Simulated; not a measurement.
# Ag4Cl4, a composed functional: a self-consistent calculation at fixed positions

Program: an electronic-structure code (development build), plane waves with its own PAW datasets. The cell is a known structure type with other elements put in, at an estimated volume. It was generated, and needn't be a real material.

## Input

Lengths are in Å, energies in eV and positions fractional. Keys for the starting density, mixing and convergence are left out.

```yaml
crystal:
  lattice:
    - [4.328339, 0.0, 0.0]
    - [0.0, 4.328339, 0.0]
    - [0.0, 0.0, 10.328569]
  atoms:
    - { symbol: Ag, position: [0.0, 0.0, 0.116] }
    - { symbol: Ag, position: [0.5, 0.5, 0.616] }
    - { symbol: Ag, position: [0.5, 0.5, 0.384] }
    - { symbol: Ag, position: [0.0, 0.0, 0.884] }
    - { symbol: Cl, position: [0.0, 0.0, 0.347] }
    - { symbol: Cl, position: [0.5, 0.5, 0.847] }
    - { symbol: Cl, position: [0.5, 0.5, 0.153] }
    - { symbol: Cl, position: [0.0, 0.0, 0.653] }
kpoints:
  mp_grid: { grid: [4, 4, 2], shift: [0.0, 0.0, 0.5] }
magnetization:
  spin_polarized: false
scf:
  occupations: { method: fermi_dirac, width: 0.0156 }
  lower_state_search: "off"
hamiltonian:
  pseudopotentials: { kind: paw }
  xc: { exchange: { rpbe: 0.38, b88: 0.62 }, correlation: pbesol }
total_charge: -1
basis:
  ecutwfc: 420
```

## Result

- Free energy: -34793.4829 eV per cell, -4349.1854 eV per atom (its zero depends on the PAW datasets)
- Energy extrapolated to zero smearing: -34793.4827 eV per cell
- Valence electrons: 105
- k-points at the start of the run: 6
- Spin: not polarised

Electrons near each atom are the smooth valence density's integral over a sphere (radii in Å: Ag 1.40, Cl 1.28). The spheres may overlap, only waves up to 11 Å⁻¹ are summed, and the values aren't ionic charges.

| Atom | Electrons |
|---|---|
| Ag 1 | 18.09 |
| Ag 2 | 18.09 |
| Ag 3 | 18.09 |
| Ag 4 | 18.09 |
| Cl 5 | 6.24 |
| Cl 6 | 6.24 |
| Cl 7 | 6.24 |
| Cl 8 | 6.24 |

Long-wave Fourier components of the smooth valence density, as its integral over the cell times exp(-iG·r), in electrons:

| h k l | d, Å | Re | Im |
|---|---|---|---|
| 0 0 2 | 5.164 | -0.28 | 0.00 |
| 0 1 1 | 3.992 | 33.4 | 0.00 |
| 0 1 -1 | 3.992 | 33.4 | 0.00 |
| 1 0 1 | 3.992 | 33.4 | 0.00 |
| 1 0 -1 | 3.992 | 33.4 | 0.00 |
| 1 1 0 | 3.061 | 65.9 | 0.00 |
| 1 -1 0 | 3.061 | 65.9 | 0.00 |
| 0 1 3 | 2.694 | -15.3 | 0.00 |
| 0 1 -3 | 2.694 | -15.3 | 0.00 |
| 1 0 3 | 2.694 | -15.3 | 0.00 |
| 1 0 -3 | 2.694 | -15.3 | 0.00 |
| 1 1 2 | 2.633 | 1.33 | 0.00 |
| 1 1 -2 | 2.633 | 1.33 | 0.00 |
| 1 -1 2 | 2.633 | 1.33 | 0.00 |

This state isn't known to be the ground state.
